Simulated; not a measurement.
# Ru4B4Y3C3, r2SCAN: a self-consistent calculation at fixed positions

Program: an electronic-structure code (development build), plane waves with its own PAW datasets. The cell is a known structure type with other elements put in, at an estimated volume. It was generated, and needn't be a real material.

## Input

Lengths are in Å, energies in eV and positions fractional. Keys for the starting density, mixing and convergence are left out.

```yaml
crystal:
  lattice:
    - [0.0, 3.594823, 0.0]
    - [3.594823, 0.0, 0.0]
    - [1.797412, 1.797412, -12.950769]
  atoms:
    - { symbol: Ru, position: [0.10105, 0.60105, 0.7979] }
    - { symbol: Ru, position: [0.60105, 0.10105, 0.7979] }
    - { symbol: Ru, position: [0.89895, 0.39895, 0.2021] }
    - { symbol: Ru, position: [0.39895, 0.89895, 0.2021] }
    - { symbol: B, position: [0.1471, 0.1471, 0.7058] }
    - { symbol: B, position: [0.8529, 0.8529, 0.2942] }
    - { symbol: B, position: [0.5578, 0.5578, 0.8844] }
    - { symbol: B, position: [0.4422, 0.4422, 0.1156] }
    - { symbol: "Y", position: [0.0, 0.0, 0.0] }
    - { symbol: C, position: [0.2037, 0.2037, 0.5926] }
    - { symbol: C, position: [0.7963, 0.7963, 0.4074] }
    - { symbol: C, position: [0.5, 0.5, 0.0] }
    - { symbol: "Y", position: [0.29935, 0.29935, 0.4013] }
    - { symbol: "Y", position: [0.70065, 0.70065, 0.5987] }
kpoints:
  mp_grid: { grid: [5, 5, 2], shift: [0.0, 0.0, 0.5] }
magnetization:
  spin_polarized: false
scf:
  occupations: { method: fermi_dirac }
  lower_state_search: "off"
hamiltonian:
  pseudopotentials: { kind: paw }
  xc: r2scan
basis:
  ecutwfc: 500
```

## Result

- Free energy: -36527.8735 eV per cell, -2609.1338 eV per atom (its zero depends on the PAW datasets)
- Energy extrapolated to zero smearing: -36527.7285 eV per cell
- Valence electrons: 121
- k-points at the start of the run: 15
- Spin: not polarised

Electrons near each atom are the smooth valence density's integral over a sphere (radii in Å: Ru 1.40, B 1.15, Y 1.40, C 1.06). The spheres may overlap, only waves up to 11 Å⁻¹ are summed, and the values aren't ionic charges.

| Atom | Electrons |
|---|---|
| Ru 1 | 15.89 |
| Ru 2 | 15.89 |
| Ru 3 | 15.89 |
| Ru 4 | 15.89 |
| B 5 | 3.71 |
| B 6 | 3.71 |
| B 7 | 3.73 |
| B 8 | 3.73 |
| Y 9 | 8.97 |
| C 10 | 4.01 |
| C 11 | 4.01 |
| C 12 | 4.28 |
| Y 13 | 8.99 |
| Y 14 | 8.99 |

Long-wave Fourier components of the smooth valence density, as its integral over the cell times exp(-iG·r), in electrons:

| h k l | d, Å | Re | Im |
|---|---|---|---|
| 0 0 1 | 12.951 | 11.9 | 0.00 |
| 0 0 2 | 6.475 | -29.1 | 0.00 |
| 0 0 3 | 4.317 | -22.5 | 0.00 |
| 0 1 0 | 3.561 | 0.08 | 0.00 |
| 0 1 1 | 3.561 | 0.08 | 0.00 |
| 1 0 0 | 3.561 | 0.08 | 0.00 |
| 1 0 1 | 3.561 | 0.08 | 0.00 |
| 0 1 2 | 3.319 | 3.92 | 0.00 |
| 1 0 2 | 3.319 | 3.92 | 0.00 |
| 0 1 -1 | 3.319 | 3.92 | 0.00 |
| 1 0 -1 | 3.319 | 3.92 | 0.00 |
| 0 0 4 | 3.238 | 8.85 | 0.00 |
| 1 0 3 | 2.953 | -2.36 | 0.00 |
| 0 1 3 | 2.953 | -2.36 | 0.00 |

This state isn't known to be the ground state.
